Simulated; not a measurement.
# Sr2Au2Bi2, a composed functional: a self-consistent calculation at fixed positions

Program: an electronic-structure code (development build), plane waves with its own PAW datasets. The cell matches entry 1510602 of the Crystallography Open Database, at 1.005 times its volume per atom.

## Input

Lengths are in Å, energies in eV and positions fractional. Keys for the starting density, mixing and convergence are left out.

```yaml
crystal:
  lattice:
    - [2.401509, 4.159534, 0.0]
    - [-2.401509, 4.159534, 0.0]
    - [0.0, 0.0, 8.69151]
  atoms:
    - { symbol: Sr, position: [0.3333, 0.3334, 0.25] }
    - { symbol: Sr, position: [0.6666, 0.6667, 0.75] }
    - { symbol: Au, position: [0.0, 0.0, 0.0] }
    - { symbol: Au, position: [0.0, 0.0, 0.5] }
    - { symbol: Bi, position: [0.3333, 0.3334, 0.75] }
    - { symbol: Bi, position: [0.6666, 0.6667, 0.25] }
kpoints:
  mp_grid: { grid: [4, 4, 2], shift: [0.0, 0.0, 0.5] }
magnetization:
  spin_polarized: false
scf:
  occupations: { method: fermi_dirac }
  lower_state_search: "off"
hamiltonian:
  pseudopotentials: { kind: paw }
  xc: { exchange: { b88: 0.6, rpbe: 0.4 }, correlation: lyp }
basis:
  ecutwfc: 420
```

## Result

- Free energy: -58264.5833 eV per cell, -9710.7639 eV per atom (its zero depends on the PAW datasets)
- Energy extrapolated to zero smearing: -58264.5199 eV per cell
- Valence electrons: 88
- k-points at the start of the run: 7
- Spin: not polarised

Electrons near each atom are the smooth valence density's integral over a sphere (radii in Å: Sr 1.40, Au 1.40, Bi 1.40). The spheres may overlap, only waves up to 11 Å⁻¹ are summed, and the values aren't ionic charges.

| Atom | Electrons |
|---|---|
| Sr 1 | 8.30 |
| Sr 2 | 8.30 |
| Au 3 | 17.71 |
| Au 4 | 17.71 |
| Bi 5 | 13.08 |
| Bi 6 | 13.08 |

Long-wave Fourier components of the smooth valence density, as its integral over the cell times exp(-iG·r), in electrons:

| h k l | d, Å | Re | Im |
|---|---|---|---|
| 0 0 2 | 4.346 | -4.93 | 0.00 |
| 0 1 0 | 4.160 | 12.6 | 0.01 |
| 1 0 0 | 4.160 | 12.6 | -0.01 |
| 1 1 0 | 4.160 | 12.6 | 0.00 |
| 0 1 1 | 3.752 | 6.85 | 0.00 |
| 0 1 -1 | 3.752 | -6.85 | 0.00 |
| 1 0 1 | 3.752 | 6.85 | 0.00 |
| 1 0 -1 | 3.752 | -6.85 | 0.00 |
| 1 1 1 | 3.752 | -6.85 | 0.00 |
| 1 1 -1 | 3.752 | 6.85 | 0.00 |
| 0 1 2 | 3.005 | 36.1 | 0.00 |
| 0 1 -2 | 3.005 | 36.1 | 0.00 |
| 1 0 2 | 3.005 | 36.1 | 0.00 |
| 1 0 -2 | 3.005 | 36.1 | 0.00 |

This state isn't known to be the ground state.
